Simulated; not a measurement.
# K, r2SCAN: a self-consistent calculation at fixed positions

Program: an electronic-structure code (development build), plane waves with its own PAW datasets. The system is an isolated atom, molecule or cluster in a periodic box.

## Input

Lengths are in Å, energies in eV and positions fractional. Keys for the starting density, mixing and convergence are left out.

```yaml
crystal:
  lattice:
    - [8.595513, 0.0, 0.0]
    - [0.0, 10.902964, 0.0]
    - [0.0, 0.0, 10.33264]
  atoms:
    - { symbol: K, position: [0.148845, 0.308833, 0.92665] }
kpoints:
  mp_grid: { grid: [1, 1, 1], shift: [0.0, 0.0, 0.0] }
magnetization:
  spin_polarized: false
scf:
  occupations: { method: gaussian, width: 0.2521 }
  lower_state_search: "off"
hamiltonian:
  pseudopotentials: { kind: paw }
  xc: r2scan
basis:
  ecutwfc: 500
```

## Result

- Free energy: -1541.6452 eV per cell, -1541.6452 eV per atom (its zero depends on the PAW datasets)
- Energy extrapolated to zero smearing: -1541.5741 eV per cell
- Valence electrons: 9
- k-points at the start of the run: 1
- Spin: not polarised

Electrons near each atom are the smooth valence density's integral over a sphere (radii in Å: K 1.40). The spheres may overlap, only waves up to 11 Å⁻¹ are summed, and the values aren't ionic charges.

| Atom | Electrons |
|---|---|
| K 1 | 7.78 |

Long-wave Fourier components of the smooth valence density, as its integral over the cell times exp(-iG·r), in electrons:

| h k l | d, Å | Re | Im |
|---|---|---|---|
| 0 1 0 | 10.903 | -3.00 | -7.75 |
| 0 0 1 | 10.333 | 7.37 | 3.66 |
| 1 0 0 | 8.595 | 4.68 | -6.35 |
| 0 1 1 | 7.500 | 0.71 | -7.71 |
| 0 1 -1 | 7.500 | -5.72 | -5.22 |
| 1 1 0 | 6.750 | -7.22 | -1.97 |
| 1 -1 0 | 6.750 | 4.01 | 6.32 |
| 1 0 1 | 6.608 | 6.62 | -3.40 |
| 1 0 -1 | 6.608 | 1.29 | -7.33 |
| 1 1 1 | 5.651 | -5.32 | -4.73 |
| 1 1 -1 | 5.651 | -6.98 | 1.38 |
| 1 -1 1 | 5.651 | 0.74 | 7.08 |
| 1 -1 -1 | 5.651 | 6.09 | 3.69 |
| 0 2 0 | 5.452 | -5.23 | 4.77 |

This state isn't known to be the ground state.
